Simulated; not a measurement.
# NBrSr2, a composed functional: a self-consistent calculation at fixed positions

Program: an electronic-structure code (development build), plane waves with its own PAW datasets. The cell is a known structure type with other elements put in, at an estimated volume, with no exact symmetry. It was generated, and needn't be a real material.

## Input

Lengths are in Å, energies in eV and positions fractional. Keys for the starting density, mixing and convergence are left out.

```yaml
crystal:
  lattice:
    - [2.00559906, 3.45810854, 0.04470314]
    - [-2.01542112, 3.46377933, 0.06658571]
    - [-0.03592561, -2.19219637, 7.14293012]
  atoms:
    - { symbol: "N", position: [0.480044, 0.496532, 0.491956] }
    - { symbol: Br, position: [0.988073, 0.013797, 0.014191] }
    - { symbol: Sr, position: [0.205064, 0.249588, 0.694277] }
    - { symbol: Sr, position: [0.772619, 0.777276, 0.308433] }
kpoints:
  mp_grid: { grid: [5, 5, 3], shift: [0.5, 0.0, 0.5] }
magnetization:
  spin_polarized: false
scf:
  occupations: { method: fermi_dirac }
  lower_state_search: "off"
hamiltonian:
  pseudopotentials: { kind: paw }
  xc:
    exchange: { pbe: { weight: 1.0, kappa: 1.129, mu: 0.2309 } }
    correlation: pbe
basis:
  ecutwfc: 420
```

## Result

- Free energy: -10294.1236 eV per cell, -2573.5309 eV per atom (its zero depends on the PAW datasets)
- Energy extrapolated to zero smearing: -10294.1236 eV per cell
- Valence electrons: 32
- k-points at the start of the run: 38
- Spin: not polarised

Electrons near each atom are the smooth valence density's integral over a sphere (radii in Å: N 1.02, Br 1.40, Sr 1.40). The spheres may overlap, only waves up to 11 Å⁻¹ are summed, and the values aren't ionic charges.

| Atom | Electrons |
|---|---|
| N 1 | 4.63 |
| Br 2 | 6.18 |
| Sr 3 | 8.08 |
| Sr 4 | 8.12 |

Long-wave Fourier components of the smooth valence density, as the integral over the cell of the density times exp(-iG·r), in electrons:

| h k l | d, Å | Re | Im |
|---|---|---|---|
| 0 0 1 | 7.177 | -4.91 | -0.76 |
| 0 0 2 | 3.588 | -0.61 | -0.13 |
| 0 1 0 | 3.450 | 0.54 | -0.47 |
| 1 0 0 | 3.432 | 1.88 | -0.06 |
| 1 1 -1 | 3.399 | 0.21 | -0.13 |
| 1 1 0 | 3.325 | -2.69 | 0.67 |
| 1 0 -1 | 3.298 | -3.01 | 0.04 |
| 0 1 -1 | 3.287 | -2.70 | 0.65 |
| 0 1 1 | 2.957 | 14.6 | -1.01 |
| 1 0 1 | 2.927 | 13.9 | 1.04 |
| 1 1 -2 | 2.869 | 14.1 | 0.64 |
| 1 1 1 | 2.740 | 4.33 | -0.96 |
| 1 0 -2 | 2.694 | 2.99 | 0.83 |
| 0 1 -2 | 2.674 | 3.86 | 0.13 |

This state isn't known to be the ground state.
